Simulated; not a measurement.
# Se6Zr2, r2SCAN: a self-consistent calculation at fixed positions

Program: an electronic-structure code (development build), plane waves with its own PAW datasets. The system is an isolated atom, molecule or cluster in a periodic box.

## Input

Lengths are in Å, energies in eV and positions fractional. Keys for the starting density, mixing and convergence are left out.

```yaml
crystal:
  lattice:
    - [16.966096, 0.0, 0.0]
    - [0.0, 12.930329, 0.0]
    - [0.0, 0.0, 12.959001]
  atoms:
    - { symbol: Se, position: [0.501078002, 0.596769571, 0.399502645], spin: 0.25 }
    - { symbol: Zr, position: [0.393379958, 0.514124628, 0.505584289], spin: 0.25 }
    - { symbol: Se, position: [0.50922772, 0.417802803, 0.602391776], spin: 0.25 }
    - { symbol: Zr, position: [0.621978513, 0.508836689, 0.498496993], spin: 0.25 }
    - { symbol: Se, position: [0.718506143, 0.60050729, 0.376301086], spin: 0.25 }
    - { symbol: Se, position: [0.618980834, 0.348433439, 0.363415041], spin: 0.25 }
    - { symbol: Se, position: [0.281493857, 0.620320816, 0.423376186], spin: 0.25 }
    - { symbol: Se, position: [0.635424815, 0.651566561, 0.636584959], spin: 0.25 }
kpoints:
  mp_grid: { grid: [1, 1, 1], shift: [0.0, 0.0, 0.0] }
magnetization:
  spin_polarized: true
scf:
  occupations: { method: gaussian, width: 0.0792 }
hamiltonian:
  pseudopotentials: { kind: paw }
  xc: r2scan
basis:
  ecutwfc: 500
```

## Result

- Free energy: -41258.1126 eV per cell, -5157.2641 eV per atom (its zero depends on the PAW datasets)
- Energy extrapolated to zero smearing: -41258.0999 eV per cell
- Valence electrons: 120
- k-points at the start of the run: 1
- Spin: collinear
- Total spin moment of the cell: about 4.0 μB

Electrons near each atom are the smooth valence density's integral over a sphere (radii in Å: Se 1.40, Zr 1.40). The spheres may overlap, only waves up to 11 Å⁻¹ are summed, and the values aren't ionic charges. The spin moments are the program's own, from other spheres that don't overlap.

| Atom | Electrons | Spin moment, μB |
|---|---|---|
| Se 1 | 15.02 | 0.08 |
| Zr 2 | 9.87 | -0.07 |
| Se 3 | 15.03 | 0.20 |
| Zr 4 | 9.98 | -0.13 |
| Se 5 | 14.78 | 0.62 |
| Se 6 | 14.69 | 0.84 |
| Se 7 | 14.85 | 0.27 |
| Se 8 | 14.77 | 0.64 |

Long-wave Fourier components of the smooth valence density, as its integral over the cell times exp(-iG·r), in electrons:

| h k l | d, Å | Re | Im |
|---|---|---|---|
| 1 0 0 | 16.966 | -77.1 | 24.6 |
| 0 0 1 | 12.959 | -93.2 | -17.9 |
| 0 1 0 | 12.930 | -91.0 | 23.0 |
| 1 0 1 | 10.299 | 62.6 | -9.40 |
| 1 0 -1 | 10.299 | 57.6 | -17.5 |
| 1 1 0 | 10.284 | 60.8 | -21.2 |
| 1 -1 0 | 10.284 | 58.4 | -10.4 |
| 0 1 1 | 9.153 | 74.5 | -5.39 |
| 0 1 -1 | 9.153 | 70.2 | -31.6 |
| 2 0 0 | 8.483 | 4.39 | -32.6 |
| 1 1 1 | 8.056 | -52.0 | -0.74 |
| 1 1 -1 | 8.056 | -48.9 | 27.4 |
| 1 -1 1 | 8.056 | -48.7 | 13.2 |
| 1 -1 -1 | 8.056 | -41.0 | -5.21 |

This state isn't known to be the ground state.
